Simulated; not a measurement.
# Al2S8P2, a composed functional: a self-consistent calculation at fixed positions

Program: an electronic-structure code (development build), plane waves with its own PAW datasets. The cell is a known structure type with other elements put in, at an estimated volume, with no exact symmetry. It was generated, and needn't be a real material.

## Input

Lengths are in Å, energies in eV and positions fractional. Keys for the starting density, mixing and convergence are left out.

```yaml
crystal:
  lattice:
    - [5.47918295, 0.0170476, 0.00976458]
    - [0.01722937, 5.56230494, -0.00480848]
    - [0.01575208, -0.00767468, 8.81435831]
  atoms:
    - { symbol: Al, position: [0.457645, 0.978165, 0.509307] }
    - { symbol: S, position: [0.19158, 0.266619, 0.12805] }
    - { symbol: S, position: [0.840688, 0.744143, 0.120867] }
    - { symbol: S, position: [0.197457, 0.724438, 0.847074] }
    - { symbol: S, position: [0.8229, 0.223795, 0.892079] }
    - { symbol: Al, position: [0.026105, 0.013345, 0.9773] }
    - { symbol: S, position: [0.737118, 0.760979, 0.609218] }
    - { symbol: S, position: [0.249372, 0.212607, 0.633331] }
    - { symbol: S, position: [0.792685, 0.225932, 0.373292] }
    - { symbol: S, position: [0.220376, 0.803825, 0.372244] }
    - { symbol: P, position: [0.029291, 0.53001, 0.019792] }
    - { symbol: P, position: [0.967515, 0.014688, 0.514686] }
kpoints:
  mp_grid: { grid: [4, 3, 2], shift: [0.0, 0.0, 0.0] }
magnetization:
  spin_polarized: false
scf:
  occupations: { method: fermi_dirac }
  lower_state_search: "off"
hamiltonian:
  pseudopotentials: { kind: paw }
  xc:
    exchange: { pbe: { weight: 1.0, kappa: 0.787, mu: 0.2588 } }
    correlation: lyp
basis:
  ecutwfc: 420
```

## Result

- Free energy: -9898.6044 eV per cell, -824.8837 eV per atom (its zero depends on the PAW datasets)
- Energy extrapolated to zero smearing: -9898.6044 eV per cell
- Valence electrons: 64
- k-points at the start of the run: 14
- Spin: not polarised

Electrons near each atom are the smooth valence density's integral over a sphere (radii in Å: Al 1.40, S 1.32, P 1.39). The spheres may overlap, only waves up to 11 Å⁻¹ are summed, and the values aren't ionic charges.

| Atom | Electrons |
|---|---|
| Al 1 | 3.14 |
| S 2 | 5.70 |
| S 3 | 5.85 |
| S 4 | 5.53 |
| S 5 | 5.69 |
| Al 6 | 3.69 |
| S 7 | 5.52 |
| S 8 | 5.52 |
| S 9 | 5.51 |
| S 10 | 5.55 |
| P 11 | 5.89 |
| P 12 | 5.41 |

Long-wave Fourier components of the smooth valence density, as the integral over the cell of the density times exp(-iG·r), in electrons:

| h k l | d, Å | Re | Im |
|---|---|---|---|
| 0 0 1 | 8.814 | -0.37 | 0.27 |
| 0 1 0 | 5.562 | 6.64 | 0.20 |
| 1 0 0 | 5.479 | 16.5 | -1.41 |
| 0 1 -1 | 4.708 | -8.15 | -1.39 |
| 0 1 1 | 4.700 | -9.27 | 0.09 |
| 1 0 1 | 4.661 | 7.46 | -2.73 |
| 1 0 -1 | 4.646 | 5.98 | 1.11 |
| 0 0 2 | 4.407 | 8.29 | -0.97 |
| 1 1 0 | 3.916 | 0.32 | 0.22 |
| 1 -1 0 | 3.891 | 0.18 | 1.04 |
| 1 1 1 | 3.580 | -2.53 | 2.73 |
| 1 1 -1 | 3.577 | -2.52 | 2.73 |
| 1 -1 1 | 3.565 | -4.15 | 1.47 |
| 1 -1 -1 | 3.555 | -2.07 | -0.17 |

This state isn't known to be the ground state.
